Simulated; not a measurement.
# Ba2ZnO6Nb, PBE: a self-consistent calculation at fixed positions

Program: an electronic-structure code (development build), plane waves with its own PAW datasets. The cell is a known structure type with other elements put in, then strained and with its atoms displaced. It was generated, and needn't be a real material.

## Input

Lengths are in Å, energies in eV and positions fractional. Keys for the starting density, mixing and convergence are left out.

```yaml
crystal:
  lattice:
    - [0.126676, 4.156815, 4.014989]
    - [4.116107, 0.194039, 3.947626]
    - [4.061313, 4.034658, 0.248833]
  atoms:
    - { symbol: Ba, position: [0.223537, 0.254608, 0.268319] }
    - { symbol: Ba, position: [0.762413, 0.743685, 0.749009] }
    - { symbol: Zn, position: [0.994327, 0.012164, 0.994971] }
    - { symbol: O, position: [0.718943, 0.285745, 0.267048] }
    - { symbol: O, position: [0.251105, 0.744604, 0.250469] }
    - { symbol: O, position: [0.29424, 0.716595, 0.741198] }
    - { symbol: O, position: [0.729187, 0.241484, 0.737933] }
    - { symbol: O, position: [0.260899, 0.252602, 0.73786] }
    - { symbol: O, position: [0.745913, 0.728987, 0.259361] }
    - { symbol: Nb, position: [0.506393, 0.469302, 0.527243] }
kpoints:
  mp_grid: { grid: [4, 4, 4], shift: [0.5, 0.5, 0.0] }
magnetization:
  spin_polarized: false
scf:
  occupations: { method: fermi_dirac }
  lower_state_search: "off"
hamiltonian:
  pseudopotentials: { kind: paw }
  xc: pbe
basis:
  ecutwfc: 420
```

## Result

- Free energy: -23181.2098 eV per cell, -2318.1210 eV per atom (its zero depends on the PAW datasets)
- Energy extrapolated to zero smearing: -23181.1165 eV per cell
- Valence electrons: 81
- k-points at the start of the run: 32
- Spin: not polarised

Electrons near each atom are the smooth valence density's integral over a sphere (radii in Å: Ba 1.40, Zn 1.40, O 0.95, Nb 1.40). The spheres may overlap, only waves up to 11 Å⁻¹ are summed, and the values aren't ionic charges.

| Atom | Electrons |
|---|---|
| Ba 1 | 7.48 |
| Ba 2 | 7.48 |
| Zn 3 | 11.68 |
| O 4 | 5.83 |
| O 5 | 5.65 |
| O 6 | 5.77 |
| O 7 | 5.91 |
| O 8 | 5.84 |
| O 9 | 5.74 |
| Nb 10 | 13.62 |

Long-wave Fourier components of the smooth valence density, as its integral over the cell times exp(-iG·r), in electrons:

| h k l | d, Å | Re | Im |
|---|---|---|---|
| 1 1 1 | 4.792 | -2.39 | -0.08 |
| 1 0 0 | 4.593 | -1.71 | 0.84 |
| 0 1 0 | 4.486 | -2.62 | -2.47 |
| 0 0 1 | 4.399 | -1.89 | 1.85 |
| 0 1 1 | 4.022 | 18.3 | 2.14 |
| 1 0 1 | 3.989 | 17.7 | -2.92 |
| 1 1 0 | 3.845 | 17.8 | 0.60 |
| 2 1 1 | 2.885 | 12.4 | -2.92 |
| 1 1 2 | 2.854 | 12.2 | -1.60 |
| 1 2 1 | 2.844 | 12.1 | 1.83 |
| 1 -1 0 | 2.811 | 12.3 | -0.91 |
| 1 0 -1 | 2.719 | 11.4 | 1.97 |
| 0 1 -1 | 2.664 | 10.4 | 1.29 |
| 2 1 2 | 2.476 | 4.88 | 1.93 |

This state isn't known to be the ground state.
